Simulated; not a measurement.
# CuP, r2SCAN: a self-consistent calculation at fixed positions

Program: an electronic-structure code (development build), plane waves with its own PAW datasets. The cell is a known structure type with other elements put in, at an estimated volume. It was generated, and needn't be a real material.

## Input

Lengths are in Å, energies in eV and positions fractional. Keys for the starting density, mixing and convergence are left out.

```yaml
crystal:
  lattice:
    - [0.0, 2.46037933, 2.46037933]
    - [2.46037933, 0.0, 2.46037933]
    - [2.46037933, 2.46037933, 0.0]
  atoms:
    - { symbol: Cu, position: [0.0, 0.0, 0.0], spin: 2.0 }
    - { symbol: P, position: [0.5, 0.5, 0.5] }
kpoints:
  mp_grid: { grid: [6, 6, 6], shift: [0.0, 0.0, 0.0] }
magnetization:
  spin_polarized: true
scf:
  occupations: { method: fermi_dirac }
hamiltonian:
  pseudopotentials: { kind: paw }
  xc: r2scan
basis:
  ecutwfc: 500
```

## Result

- Free energy: -7389.9569 eV per cell, -3694.9784 eV per atom (its zero depends on the PAW datasets)
- Energy extrapolated to zero smearing: -7389.9397 eV per cell
- Valence electrons: 24
- k-points at the start of the run: 16
- Spin: collinear, with every site's spin moment under 0.01 μB

Electrons near each atom are the smooth valence density's integral over a sphere (radii in Å: Cu 1.40, P 1.39). The spheres may overlap, only waves up to 11 Å⁻¹ are summed, and the values aren't ionic charges.

| Atom | Electrons |
|---|---|
| Cu 1 | 18.62 |
| P 2 | 4.56 |

Long-wave Fourier components of the smooth valence density, as its integral over the cell times exp(-iG·r), in electrons:

| h k l | d, Å | Re | Im |
|---|---|---|---|
| 0 0 1 | 2.841 | 12.7 | 0.00 |
| 0 1 0 | 2.841 | 12.7 | 0.00 |
| 1 0 0 | 2.841 | 12.7 | 0.00 |
| 1 1 1 | 2.841 | 12.7 | 0.00 |
| 0 1 1 | 2.460 | 14.0 | 0.00 |
| 1 0 1 | 2.460 | 14.0 | 0.00 |
| 1 1 0 | 2.460 | 14.0 | 0.00 |
| 0 1 -1 | 1.740 | 10.1 | 0.00 |
| 1 0 -1 | 1.740 | 10.1 | 0.00 |
| 1 1 2 | 1.740 | 10.1 | 0.00 |
| 1 2 1 | 1.740 | 10.1 | 0.00 |
| 1 -1 0 | 1.740 | 10.1 | 0.00 |
| 2 1 1 | 1.740 | 10.1 | 0.00 |
| 0 1 2 | 1.484 | 8.68 | 0.00 |

This state isn't known to be the ground state.
